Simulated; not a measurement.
# Ga2I2, r2SCAN: a self-consistent calculation at fixed positions

Program: an electronic-structure code (development build), plane waves with its own PAW datasets. The cell is a known structure type with other elements put in, at an estimated volume. It was generated, and needn't be a real material.

## Input

Lengths are in Å, energies in eV and positions fractional. Keys for the starting density, mixing and convergence are left out.

```yaml
crystal:
  lattice:
    - [2.139689, 3.706049, 0.0]
    - [-2.139689, 3.706049, 0.0]
    - [0.0, 0.0, 6.95197]
  atoms:
    - { symbol: Ga, position: [0.3333, 0.3334, 0.0] }
    - { symbol: Ga, position: [0.6666, 0.6667, 0.5] }
    - { symbol: I, position: [0.3333, 0.3334, 0.375] }
    - { symbol: I, position: [0.6666, 0.6667, 0.875] }
kpoints:
  mp_grid: { grid: [5, 5, 3], shift: [0.0, 0.0, 0.0] }
magnetization:
  spin_polarized: false
scf:
  occupations: { method: fermi_dirac }
  lower_state_search: "off"
hamiltonian:
  pseudopotentials: { kind: paw }
  xc: r2scan
basis:
  ecutwfc: 500
```

## Result

- Free energy: -22633.0891 eV per cell, -5658.2723 eV per atom (its zero depends on the PAW datasets)
- Energy extrapolated to zero smearing: -22633.0813 eV per cell
- Valence electrons: 60
- k-points at the start of the run: 18
- Spin: not polarised

Electrons near each atom are the smooth valence density's integral over a sphere (radii in Å: Ga 1.40, I 1.40). The spheres may overlap, only waves up to 11 Å⁻¹ are summed, and the values aren't ionic charges.

| Atom | Electrons |
|---|---|
| Ga 1 | 12.23 |
| Ga 2 | 12.23 |
| I 3 | 15.29 |
| I 4 | 15.29 |

Long-wave Fourier components of the smooth valence density, as the integral over the cell of the density times exp(-iG·r), in electrons:

| h k l | d, Å | Re | Im |
|---|---|---|---|
| 0 1 0 | 3.706 | -21.9 | 0.01 |
| 1 0 0 | 3.706 | -21.9 | -0.01 |
| 1 1 0 | 3.706 | -21.9 | 0.00 |
| 0 0 2 | 3.476 | 19.5 | 22.7 |
| 0 1 1 | 3.270 | -13.3 | -3.21 |
| 0 1 -1 | 3.270 | 13.3 | -3.22 |
| 1 0 1 | 3.270 | -13.3 | -3.22 |
| 1 0 -1 | 3.270 | 13.3 | -3.21 |
| 1 1 1 | 3.270 | 13.3 | 3.22 |
| 1 1 -1 | 3.270 | -13.3 | 3.22 |
| 0 1 2 | 2.535 | -8.30 | -8.57 |
| 0 1 -2 | 2.535 | -8.30 | 8.58 |
| 1 0 2 | 2.535 | -8.30 | -8.58 |
| 1 0 -2 | 2.535 | -8.30 | 8.57 |

This state isn't known to be the ground state.
